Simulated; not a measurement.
# Al2HgS4, PBE: a self-consistent calculation at fixed positions

Program: an electronic-structure code (development build), plane waves with its own PAW datasets. The cell is a crystal's, with a point defect. It was generated, and needn't be a real material.

## Input

Lengths are in Å, energies in eV and positions fractional. Keys for the starting density, mixing and convergence are left out.

```yaml
crystal:
  lattice:
    - [0.060501, 5.314373, 0.064036]
    - [5.383858, 0.060501, -0.074004]
    - [2.791356, 2.627578, -5.026808]
  atoms:
    - { symbol: Al, position: [0.47033, 0.507493, 0.98557] }
    - { symbol: Hg, position: [0.006265, 0.021689, 0.95449] }
    - { symbol: S, position: [0.748094, 0.265366, 0.500329] }
    - { symbol: S, position: [0.337872, 0.387681, 0.760261] }
    - { symbol: S, position: [0.628642, 0.083269, 0.314622] }
    - { symbol: S, position: [0.881287, 0.857624, 0.721] }
    - { symbol: Al, position: [0.115585, 0.587782, 0.280403] }
kpoints:
  mp_grid: { grid: [4, 4, 4], shift: [0.0, 0.0, 0.5] }
magnetization:
  spin_polarized: true
scf:
  occupations: { method: gaussian, width: 0.1871 }
hamiltonian:
  pseudopotentials: { kind: paw }
  xc: pbe
total_charge: 2
basis:
  ecutwfc: 420
```

## Result

- Free energy: -18508.3173 eV per cell, -2644.0453 eV per atom (its zero depends on the PAW datasets)
- Energy extrapolated to zero smearing: -18508.2876 eV per cell
- Valence electrons: 48
- k-points at the start of the run: 32
- Spin: collinear, with every site's spin moment under 0.01 μB

Electrons near each atom are the smooth valence density's integral over a sphere (radii in Å: Al 1.40, Hg 1.40, S 1.32). The spheres may overlap, only waves up to 11 Å⁻¹ are summed, and the values aren't ionic charges.

| Atom | Electrons |
|---|---|
| Al 1 | 2.25 |
| Hg 2 | 18.87 |
| S 3 | 5.43 |
| S 4 | 5.49 |
| S 5 | 5.19 |
| S 6 | 5.26 |
| Al 7 | 2.18 |

Long-wave Fourier components of the smooth valence density, as its integral over the cell times exp(-iG·r), in electrons:

| h k l | d, Å | Re | Im |
|---|---|---|---|
| 0 0 1 | 5.019 | 10.7 | 7.94 |
| 0 1 1 | 4.799 | 11.3 | 3.70 |
| 1 0 0 | 4.744 | 13.7 | 4.47 |
| 0 1 0 | 4.689 | 16.0 | -6.98 |
| 1 0 1 | 4.649 | 17.3 | 0.03 |
| 1 1 1 | 3.825 | 9.51 | 0.56 |
| 1 -1 0 | 3.737 | 14.6 | 3.01 |
| 1 -1 -1 | 3.052 | 15.7 | -9.89 |
| 1 1 2 | 3.046 | 14.5 | -3.26 |
| 1 1 0 | 3.039 | 14.1 | 5.76 |
| 1 -1 1 | 2.946 | 15.2 | 12.2 |
| 0 1 2 | 2.878 | 11.5 | 3.95 |
| 1 0 -1 | 2.863 | 9.43 | -8.81 |
| 0 1 -1 | 2.807 | 10.6 | -0.81 |

This state isn't known to be the ground state.
